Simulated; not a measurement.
# Ni2O6La2, PBEsol +U: a self-consistent calculation at fixed positions

Program: an electronic-structure code (development build), plane waves with its own PAW datasets. The cell is a known structure type with other elements put in, at an estimated volume. It was generated, and needn't be a real material.

## Input

Lengths are in Å, energies in eV and positions fractional. Keys for the starting density, mixing and convergence are left out.

```yaml
crystal:
  lattice:
    - [3.91496898, 0.0, 0.0]
    - [0.0, 3.91496898, 0.0]
    - [0.0, 0.0, 7.82993796]
  atoms:
    - { symbol: Ni, position: [0.0, 0.0, 0.0], spin: 3.0 }
    - { symbol: Ni, position: [0.0, 0.0, 0.5], spin: 3.0 }
    - { symbol: O, position: [0.5, 0.0, 0.0] }
    - { symbol: O, position: [0.5, 0.0, 0.5] }
    - { symbol: O, position: [0.0, 0.5, 0.0] }
    - { symbol: O, position: [0.0, 0.5, 0.5] }
    - { symbol: O, position: [0.0, 0.0, 0.25] }
    - { symbol: O, position: [0.0, 0.0, 0.75] }
    - { symbol: La, position: [0.5, 0.5, 0.25] }
    - { symbol: La, position: [0.5, 0.5, 0.75] }
kpoints:
  mp_grid: { grid: [5, 5, 3], shift: [0.5, 0.5, 0.0] }
magnetization:
  spin_polarized: true
scf:
  occupations: { method: gaussian, width: 0.097 }
hamiltonian:
  pseudopotentials: { kind: paw }
  xc: pbesol
  hubbard:
    projectors: all-electron-ortho-atomic
    sites: [{ species: Ni, l: d, u_eff: 2.34 }]
basis:
  ecutwfc: 420
```

## Result

- Free energy: -27301.7111 eV per cell, -2730.1711 eV per atom (its zero depends on the PAW datasets)
- Energy extrapolated to zero smearing: -27301.7088 eV per cell
- Valence electrons: 94
- k-points at the start of the run: 12
- Spin: collinear
- Total spin moment of the cell: about 2.0 μB

Electrons near each atom are the smooth valence density's integral over a sphere (radii in Å: Ni 1.38, O 0.95, La 1.40). The spheres may overlap, only waves up to 11 Å⁻¹ are summed, and the values aren't ionic charges. The spin moments are the program's own, from other spheres that don't overlap.

| Atom | Electrons | Spin moment, μB |
|---|---|---|
| Ni 1 | 18.37 | 1.00 |
| Ni 2 | 18.37 | 1.00 |
| O 3 | 5.62 | -0.02 |
| O 4 | 5.62 | -0.02 |
| O 5 | 5.62 | -0.02 |
| O 6 | 5.62 | -0.02 |
| O 7 | 5.62 | -0.01 |
| O 8 | 5.62 | -0.01 |
| La 9 | 8.05 | 0.00 |
| La 10 | 8.05 | 0.00 |

Long-wave Fourier components of the smooth valence density, as its integral over the cell times exp(-iG·r), in electrons:

| h k l | d, Å | Re | Im |
|---|---|---|---|
| 0 0 2 | 3.915 | 28.4 | 0.00 |
| 0 1 0 | 3.915 | 28.4 | 0.00 |
| 1 0 0 | 3.915 | 28.4 | 0.00 |
| 0 1 2 | 2.768 | 24.2 | 0.00 |
| 0 1 -2 | 2.768 | 24.2 | 0.00 |
| 1 0 2 | 2.768 | 24.2 | 0.00 |
| 1 0 -2 | 2.768 | 24.2 | 0.00 |
| 1 1 0 | 2.768 | 24.2 | 0.00 |
| 1 -1 0 | 2.768 | 24.2 | 0.00 |
| 1 1 2 | 2.260 | -2.39 | 0.00 |
| 1 1 -2 | 2.260 | -2.39 | 0.00 |
| 1 -1 2 | 2.260 | -2.39 | 0.00 |
| 1 -1 -2 | 2.260 | -2.39 | 0.00 |
| 0 0 4 | 1.958 | 40.3 | 0.00 |

This state isn't known to be the ground state.
